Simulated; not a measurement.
# Sb2Ta6, HSE06: a self-consistent calculation at fixed positions

Program: an electronic-structure code (development build), plane waves with its own PAW datasets. The cell is a known structure type with other elements put in, at an estimated volume. It was generated, and needn't be a real material.

## Input

Lengths are in Å, energies in eV and positions fractional. Keys for the starting density, mixing and convergence are left out.

```yaml
crystal:
  lattice:
    - [5.416762, 0.0, 0.0]
    - [0.0, 5.416762, 0.0]
    - [0.0, 0.0, 5.416762]
  atoms:
    - { symbol: Sb, position: [0.0, 0.0, 0.0] }
    - { symbol: Sb, position: [0.5, 0.5, 0.5] }
    - { symbol: Ta, position: [0.25, 0.0, 0.5] }
    - { symbol: Ta, position: [0.5, 0.75, 0.0] }
    - { symbol: Ta, position: [0.75, 0.0, 0.5] }
    - { symbol: Ta, position: [0.5, 0.25, 0.0] }
    - { symbol: Ta, position: [0.0, 0.5, 0.75] }
    - { symbol: Ta, position: [0.0, 0.5, 0.25] }
kpoints:
  mp_grid: { grid: [2, 2, 2], shift: [0, 0, 0] }
magnetization:
  spin_polarized: false
scf:
  occupations: { method: fermi_dirac }
hamiltonian:
  pseudopotentials: { kind: paw }
  xc: hse06
basis:
  ecutwfc: 420
```

## Result

The hybrid ran on the mesh above. Its free energy and density were then corrected to a 4×4×4 mesh, by adding the change that a PBE run showed between the two meshes.

- Free energy: -72575.0006 eV per cell, -9071.8751 eV per atom (its zero depends on the PAW datasets)
- Valence electrons: 108
- k-points at the start of the run: 4
- Spin: not polarised

Electrons near each atom are the smooth valence density's integral over a sphere (radii in Å: Sb 1.40, Ta 1.40). The spheres may overlap, only waves up to 11 Å⁻¹ are summed, and the values aren't ionic charges.

| Atom | Electrons |
|---|---|
| Sb 1 | 13.26 |
| Sb 2 | 13.26 |
| Ta 3 | 11.14 |
| Ta 4 | 11.14 |
| Ta 5 | 11.14 |
| Ta 6 | 11.14 |
| Ta 7 | 11.14 |
| Ta 8 | 11.14 |

Long-wave Fourier components of the smooth valence density, as its integral over the cell times exp(-iG·r), in electrons:

| h k l | d, Å | Re | Im |
|---|---|---|---|
| 0 1 1 | 3.830 | 4.29 | 0.00 |
| 0 1 -1 | 3.830 | 4.29 | 0.00 |
| 1 0 1 | 3.830 | 4.29 | 0.00 |
| 1 0 -1 | 3.830 | 4.29 | 0.00 |
| 1 1 0 | 3.830 | 4.29 | 0.00 |
| 1 -1 0 | 3.830 | 4.29 | 0.00 |
| 0 0 2 | 2.708 | 27.9 | 0.00 |
| 0 2 0 | 2.708 | 27.9 | 0.00 |
| 2 0 0 | 2.708 | 27.9 | 0.00 |
| 0 1 2 | 2.422 | 19.1 | 0.00 |
| 0 1 -2 | 2.422 | 19.1 | 0.00 |
| 0 2 1 | 2.422 | -19.1 | 0.00 |
| 0 2 -1 | 2.422 | -19.1 | 0.00 |
| 1 0 2 | 2.422 | -19.1 | 0.00 |

This state isn't known to be the ground state.
